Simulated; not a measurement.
# Ni2Ho2C4As2I2Ca4, r2SCAN: a self-consistent calculation at fixed positions

Program: an electronic-structure code (development build), plane waves with its own PAW datasets. The cell is a stack of two films. It was generated, and needn't be a real material.

## Input

Lengths are in Å, energies in eV and positions fractional. Keys for the starting density, mixing and convergence are left out.

```yaml
crystal:
  lattice:
    - [3.869773, 0.057669, -0.053501]
    - [1.604263, 3.780398, 0.018413]
    - [-0.307686, 0.252343, 22.904763]
  atoms:
    - { symbol: Ni, position: [0.729108, 0.738319, 0.033923] }
    - { symbol: Ni, position: [0.725378, 0.743785, 0.168736] }
    - { symbol: Ho, position: [0.131181, 0.130425, 0.100667] }
    - { symbol: Ho, position: [0.117075, 0.128423, 0.236638] }
    - { symbol: C, position: [0.265897, 0.590933, 0.033061] }
    - { symbol: C, position: [0.261991, 0.592483, 0.16925] }
    - { symbol: C, position: [0.580616, 0.281395, 0.035624] }
    - { symbol: C, position: [0.574404, 0.280767, 0.168861] }
    - { symbol: As, position: [0.999673, 0.398272, 0.517287] }
    - { symbol: As, position: [0.679965, 0.067782, 0.869947] }
    - { symbol: I, position: [0.67898, 0.071566, 0.342469] }
    - { symbol: I, position: [0.344728, 0.731168, 0.693649] }
    - { symbol: Ca, position: [0.671066, 0.064698, 0.586471] }
    - { symbol: Ca, position: [0.33366, 0.735258, 0.938126] }
    - { symbol: Ca, position: [0.35595, 0.732753, 0.448884] }
    - { symbol: Ca, position: [0.003924, 0.401129, 0.800098] }
kpoints:
  mp_grid: { grid: [5, 5, 1], shift: [0.0, 0.0, 0.5] }
magnetization:
  spin_polarized: false
scf:
  occupations: { method: fermi_dirac }
  lower_state_search: standard
hamiltonian:
  pseudopotentials: { kind: paw }
  xc: r2scan
basis:
  ecutwfc: 500
```

## Result

- Free energy: -67437.0255 eV per cell, -4214.8141 eV per atom (its zero depends on the PAW datasets)
- Energy extrapolated to zero smearing: -67436.6231 eV per cell
- Valence electrons: 198
- k-points at the start of the run: 13
- Spin: not polarised

Electrons near each atom are the smooth valence density's integral over a sphere (radii in Å: Ni 1.38, Ho 1.40, C 1.06, As 1.40, I 1.40, Ca 1.40). The spheres may overlap, only waves up to 11 Å⁻¹ are summed, and the values aren't ionic charges.

| Atom | Electrons |
|---|---|
| Ni 1 | 18.16 |
| Ni 2 | 18.29 |
| Ho 3 | 19.15 |
| Ho 4 | 19.06 |
| C 5 | 4.26 |
| C 6 | 4.25 |
| C 7 | 4.14 |
| C 8 | 4.23 |
| As 9 | 14.32 |
| As 10 | 14.28 |
| I 11 | 15.20 |
| I 12 | 15.17 |
| Ca 13 | 8.46 |
| Ca 14 | 8.63 |
| Ca 15 | 8.47 |
| Ca 16 | 8.46 |

Long-wave Fourier components of the smooth valence density, as its integral over the cell times exp(-iG·r), in electrons:

| h k l | d, Å | Re | Im |
|---|---|---|---|
| 0 0 1 | 22.894 | 31.1 | -31.7 |
| 0 0 2 | 11.447 | 1.60 | -29.5 |
| 0 0 3 | 7.631 | -19.7 | -5.40 |
| 0 0 4 | 5.723 | -1.40 | -3.35 |
| 0 0 5 | 4.579 | -9.80 | -7.01 |
| 0 0 6 | 3.816 | 18.7 | -34.9 |
| 0 1 0 | 3.755 | 23.8 | 6.51 |
| 0 1 1 | 3.719 | -1.47 | -5.33 |
| 0 1 -1 | 3.693 | 17.8 | 31.8 |
| 0 1 2 | 3.592 | -4.17 | 17.7 |
| 0 1 -2 | 3.545 | -27.4 | 4.49 |
| 1 0 0 | 3.538 | 3.20 | 11.1 |
| 1 0 -1 | 3.515 | -7.48 | 20.4 |
| 1 0 1 | 3.479 | 3.66 | -2.74 |

This state isn't known to be the ground state.
